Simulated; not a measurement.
# Se4Rh2Be, a composed functional: a self-consistent calculation at fixed positions

Program: an electronic-structure code (development build), plane waves with its own PAW datasets. The cell is a known structure type with other elements put in, then strained and with its atoms displaced. It was generated, and needn't be a real material.

## Input

Lengths are in Å, energies in eV and positions fractional. Keys for the starting density, mixing and convergence are left out.

```yaml
crystal:
  lattice:
    - [-0.082791, 3.674944, -0.047591]
    - [5.895885, -1.977207, 0.066476]
    - [2.798215, 0.004395, -5.318141]
  atoms:
    - { symbol: Se, position: [0.172161, 0.232068, 0.508637] }
    - { symbol: Se, position: [0.799201, 0.748025, 0.469271] }
    - { symbol: Se, position: [0.598756, 0.242349, 0.076391] }
    - { symbol: Se, position: [0.313135, 0.751334, 0.951919] }
    - { symbol: Rh, position: [0.749416, 0.451815, 0.274135] }
    - { symbol: Rh, position: [0.295243, 0.542019, 0.702988] }
    - { symbol: Be, position: [0.018508, 0.981122, 0.01143] }
kpoints:
  mp_grid: { grid: [5, 4, 4], shift: [0.0, 0.5, 0.0] }
magnetization:
  spin_polarized: false
scf:
  occupations: { method: fermi_dirac }
  lower_state_search: "off"
hamiltonian:
  pseudopotentials: { kind: paw }
  xc: { exchange: pbe, correlation: lyp }
basis:
  ecutwfc: 420
```

## Result

- Free energy: -34765.0135 eV per cell, -4966.4305 eV per atom (its zero depends on the PAW datasets)
- Energy extrapolated to zero smearing: -34764.9640 eV per cell
- Valence electrons: 100
- k-points at the start of the run: 40
- Spin: not polarised

Electrons near each atom are the smooth valence density's integral over a sphere (radii in Å: Se 1.40, Rh 1.40, Be 1.31). The spheres may overlap, only waves up to 11 Å⁻¹ are summed, and the values aren't ionic charges.

| Atom | Electrons |
|---|---|
| Se 1 | 15.42 |
| Se 2 | 15.90 |
| Se 3 | 15.60 |
| Se 4 | 15.36 |
| Rh 5 | 17.14 |
| Rh 6 | 16.92 |
| Be 7 | 1.84 |

Long-wave Fourier components of the smooth valence density, as its integral over the cell times exp(-iG·r), in electrons:

| h k l | d, Å | Re | Im |
|---|---|---|---|
| 0 0 1 | 5.337 | -7.02 | -4.74 |
| 0 1 0 | 5.196 | -24.1 | -0.26 |
| 0 1 1 | 5.064 | -8.19 | 0.85 |
| 1 -1 0 | 3.521 | 1.35 | -3.89 |
| 1 0 0 | 3.405 | -7.73 | -2.80 |
| 1 -1 -1 | 3.133 | -8.49 | -8.28 |
| 1 0 1 | 3.129 | 10.5 | -3.79 |
| 0 1 -1 | 3.082 | 16.4 | 0.57 |
| 0 1 2 | 2.999 | 2.51 | 4.95 |
| 0 2 1 | 2.924 | 8.28 | 6.00 |
| 1 -1 1 | 2.777 | -58.1 | -3.80 |
| 1 -2 -1 | 2.700 | 6.28 | 9.32 |
| 0 0 2 | 2.668 | 16.5 | -2.46 |
| 1 0 -1 | 2.667 | -43.7 | -2.67 |

This state isn't known to be the ground state.
